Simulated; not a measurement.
# Ag4S6Si2, PBE: a self-consistent calculation at fixed positions

Program: an electronic-structure code (development build), plane waves with its own PAW datasets. The cell is a known structure type with other elements put in, at an estimated volume. It was generated, and needn't be a real material.

## Input

Lengths are in Å, energies in eV and positions fractional. Keys for the starting density, mixing and convergence are left out.

```yaml
crystal:
  lattice:
    - [5.801983, 3.483355, 0.0]
    - [5.801983, -3.483355, 0.0]
    - [0.0, 0.0, -6.243369]
  atoms:
    - { symbol: Ag, position: [0.998, 0.306, 0.027] }
    - { symbol: Ag, position: [0.002, 0.694, 0.527] }
    - { symbol: Ag, position: [0.694, 0.002, 0.027] }
    - { symbol: Ag, position: [0.306, 0.998, 0.527] }
    - { symbol: S, position: [0.319, 0.681, 0.689] }
    - { symbol: S, position: [0.681, 0.319, 0.189] }
    - { symbol: S, position: [0.948, 0.336, 0.596] }
    - { symbol: S, position: [0.052, 0.664, 0.096] }
    - { symbol: S, position: [0.664, 0.052, 0.596] }
    - { symbol: S, position: [0.336, 0.948, 0.096] }
    - { symbol: Si, position: [0.405, 0.595, 0.048] }
    - { symbol: Si, position: [0.595, 0.405, 0.548] }
kpoints:
  mp_grid: { grid: [3, 3, 3], shift: [0.0, 0.0, 0.0] }
magnetization:
  spin_polarized: false
scf:
  occupations: { method: fermi_dirac }
  lower_state_search: "off"
hamiltonian:
  pseudopotentials: { kind: paw }
  xc: pbe
basis:
  ecutwfc: 420
```

## Result

- Free energy: -37047.8433 eV per cell, -3087.3203 eV per atom (its zero depends on the PAW datasets)
- Energy extrapolated to zero smearing: -37047.8388 eV per cell
- Valence electrons: 120
- k-points at the start of the run: 8
- Spin: not polarised

Electrons near each atom are the smooth valence density's integral over a sphere (radii in Å: Ag 1.40, S 1.32, Si 1.40). The spheres may overlap, only waves up to 11 Å⁻¹ are summed, and the values aren't ionic charges.

| Atom | Electrons |
|---|---|
| Ag 1 | 18.10 |
| Ag 2 | 18.10 |
| Ag 3 | 18.10 |
| Ag 4 | 18.10 |
| S 5 | 5.65 |
| S 6 | 5.65 |
| S 7 | 5.38 |
| S 8 | 5.38 |
| S 9 | 5.38 |
| S 10 | 5.38 |
| Si 11 | 3.69 |
| Si 12 | 3.69 |

Long-wave Fourier components of the smooth valence density, as the integral over the cell of the density times exp(-iG·r), in electrons:

| h k l | d, Å | Re | Im |
|---|---|---|---|
| 0 1 0 | 5.973 | 17.9 | 0.00 |
| 1 0 0 | 5.973 | 17.9 | 0.00 |
| 1 1 0 | 5.802 | -11.6 | 0.00 |
| 0 1 1 | 4.316 | -5.49 | -21.4 |
| 0 1 -1 | 4.316 | 5.49 | -21.4 |
| 1 0 1 | 4.316 | 5.49 | 21.4 |
| 1 0 -1 | 4.316 | -5.49 | 21.4 |
| 1 -1 0 | 3.483 | -33.2 | 0.00 |
| 1 2 0 | 3.382 | -38.3 | 0.00 |
| 2 1 0 | 3.382 | -38.3 | 0.00 |
| 0 0 2 | 3.122 | 50.6 | -32.8 |
| 1 -1 1 | 3.042 | 0.84 | 41.6 |
| 1 -1 -1 | 3.042 | -0.84 | 41.6 |
| 0 2 0 | 2.986 | 5.20 | 0.00 |

This state isn't known to be the ground state.
